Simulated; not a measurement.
# Ti2Se2, PBE with spin-orbit coupling: a self-consistent calculation at fixed positions

Program: an electronic-structure code (development build), plane waves with its own PAW datasets. The cell is strained, with displaced atoms. It was generated, and needn't be a real material.

## Input

Lengths are in Å, energies in eV and positions fractional. Keys for the starting density, mixing and convergence are left out.

```yaml
crystal:
  lattice:
    - [1.731249, 3.109643, -0.072638]
    - [-1.733899, 3.111173, -0.081574]
    - [0.015618, -0.155604, 6.035127]
  atoms:
    - { symbol: Ti, position: [0.076196, 0.982964, 0.00541], spin: 1, spin_axis: [0.00259, -0.02577, 0.99966] }
    - { symbol: Ti, position: [0.927057, 0.021199, 0.523416], spin: 1, spin_axis: [0.00259, -0.02577, 0.99966] }
    - { symbol: Se, position: [0.271533, 0.40333, 0.245702] }
    - { symbol: Se, position: [0.686807, 0.668006, 0.742444] }
kpoints:
  mp_grid: { grid: [6, 6, 3], shift: [0.5, 0.0, 0.0] }
magnetization:
  noncollinear: true
  spin_orbit: true
scf:
  occupations: { method: cold, width: 0.0275 }
hamiltonian:
  pseudopotentials: { kind: paw_fr }
  xc: pbe
basis:
  ecutwfc: 420
```

## Result

- Free energy: -15940.8202 eV per cell, -3985.2051 eV per atom (its zero depends on the PAW datasets)
- Energy extrapolated to zero smearing: -15940.8202 eV per cell
- Valence electrons: 56
- k-points at the start of the run: 108
- Spin: spinor wavefunctions
- Total spin moment of the cell: about (0.0, 0.0, 0.3) μB

Electrons near each atom are the smooth valence density's integral over a sphere (radii in Å: Ti 1.40, Se 1.40). The spheres may overlap, only waves up to 11 Å⁻¹ are summed, and the values aren't ionic charges. The spin moments are the program's own, under a smooth weight round each atom that overlaps its neighbours', so an atom can show some of a neighbour's spin and they needn't add up to the total.

| Atom | Electrons | Spin moment (x, y, z), μB |
|---|---|---|
| Ti 1 | 11.27 | 0.00, 0.00, 0.12 |
| Ti 2 | 11.34 | 0.00, 0.00, 0.10 |
| Se 3 | 15.47 | 0.00, 0.00, 0.01 |
| Se 4 | 15.56 | 0.00, 0.00, 0.01 |

Long-wave Fourier components of the smooth valence density, as its integral over the cell times exp(-iG·r), in electrons:

| h k l | d, Å | Re | Im |
|---|---|---|---|
| 0 0 1 | 6.029 | -0.19 | 1.16 |
| 1 1 0 | 3.107 | 2.31 | 0.80 |
| 0 1 0 | 3.027 | 0.28 | 3.11 |
| 1 0 0 | 3.026 | 7.50 | -0.91 |
| 0 0 2 | 3.015 | -7.49 | -4.33 |
| 1 1 -1 | 2.821 | -17.0 | -3.28 |
| 0 1 -1 | 2.738 | 14.7 | -3.12 |
| 1 0 -1 | 2.726 | 20.2 | -5.02 |
| 1 1 1 | 2.707 | 16.8 | -4.84 |
| 1 0 1 | 2.683 | -19.7 | -8.63 |
| 0 1 1 | 2.674 | -14.2 | 5.10 |
| 1 1 -2 | 2.220 | 19.1 | -0.06 |
| 0 1 -2 | 2.168 | 21.1 | -1.49 |
| 1 0 -2 | 2.157 | 12.8 | 1.81 |

This state isn't known to be the ground state.
